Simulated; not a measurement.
# Ce4O4Zn2Se4, a composed functional: a self-consistent calculation at fixed positions

Program: an electronic-structure code (development build), plane waves with its own PAW datasets. The cell is a known structure type with other elements put in, at an estimated volume. It was generated, and needn't be a real material.

## Input

Lengths are in Å, energies in eV and positions fractional. Keys for the starting density, mixing and convergence are left out.

```yaml
crystal:
  lattice:
    - [3.99554, 0.0, 0.0]
    - [0.0, 3.99554, 0.0]
    - [0.0, 0.0, 18.381001]
  atoms:
    - { symbol: Ce, position: [0.5, 0.0, 0.18464] }
    - { symbol: Ce, position: [0.5, 0.0, 0.68464] }
    - { symbol: Ce, position: [0.0, 0.5, 0.31536] }
    - { symbol: Ce, position: [0.0, 0.5, 0.81536] }
    - { symbol: O, position: [0.0, 0.0, 0.24891] }
    - { symbol: O, position: [0.5, 0.5, 0.74891] }
    - { symbol: O, position: [0.5, 0.5, 0.25109] }
    - { symbol: O, position: [0.0, 0.0, 0.75109] }
    - { symbol: Zn, position: [0.0, 0.0, 0.0] }
    - { symbol: Zn, position: [0.5, 0.5, 0.5] }
    - { symbol: Se, position: [0.0, 0.5, 0.59314] }
    - { symbol: Se, position: [0.0, 0.5, 0.09314] }
    - { symbol: Se, position: [0.5, 0.0, 0.90686] }
    - { symbol: Se, position: [0.5, 0.0, 0.40686] }
kpoints:
  mp_grid: { grid: [5, 5, 1], shift: [0.5, 0.5, 0.5] }
magnetization:
  spin_polarized: false
scf:
  occupations: { method: fermi_dirac }
  lower_state_search: "off"
hamiltonian:
  pseudopotentials: { kind: paw }
  xc:
    exchange: { pbe: { weight: 1.0, kappa: 0.524, mu: 0.1391 } }
    correlation: lda
basis:
  ecutwfc: 420
```

## Result

- Free energy: -56980.1478 eV per cell, -4070.0106 eV per atom (its zero depends on the PAW datasets)
- Energy extrapolated to zero smearing: -56979.6022 eV per cell
- Valence electrons: 160
- k-points at the start of the run: 6
- Spin: not polarised

Electrons near each atom are the smooth valence density's integral over a sphere (radii in Å: Ce 1.40, O 0.95, Zn 1.40, Se 1.40). The spheres may overlap, only waves up to 11 Å⁻¹ are summed, and the values aren't ionic charges.

| Atom | Electrons |
|---|---|
| Ce 1 | 9.40 |
| Ce 2 | 9.40 |
| Ce 3 | 9.40 |
| Ce 4 | 9.40 |
| O 5 | 5.75 |
| O 6 | 5.75 |
| O 7 | 5.75 |
| O 8 | 5.75 |
| Zn 9 | 11.04 |
| Zn 10 | 11.04 |
| Se 11 | 15.06 |
| Se 12 | 15.06 |
| Se 13 | 15.06 |
| Se 14 | 15.06 |

Long-wave Fourier components of the smooth valence density, as its integral over the cell times exp(-iG·r), in electrons:

| h k l | d, Å | Re | Im |
|---|---|---|---|
| 0 0 2 | 9.191 | -5.67 | 0.00 |
| 0 0 4 | 4.595 | 2.16 | 0.00 |
| 0 1 1 | 3.904 | 18.9 | 0.00 |
| 0 1 -1 | 3.904 | 18.9 | 0.00 |
| 1 0 1 | 3.904 | 18.9 | 0.00 |
| 1 0 -1 | 3.904 | 18.9 | 0.00 |
| 0 1 2 | 3.664 | 0.00 | 27.4 |
| 0 1 -2 | 3.664 | 0.00 | -27.4 |
| 1 0 2 | 3.664 | 0.00 | -27.4 |
| 1 0 -2 | 3.664 | 0.00 | 27.4 |
| 0 1 3 | 3.347 | 17.4 | 0.00 |
| 0 1 -3 | 3.347 | 17.4 | 0.00 |
| 1 0 3 | 3.347 | 17.4 | 0.00 |
| 1 0 -3 | 3.347 | 17.4 | 0.00 |

This state isn't known to be the ground state.
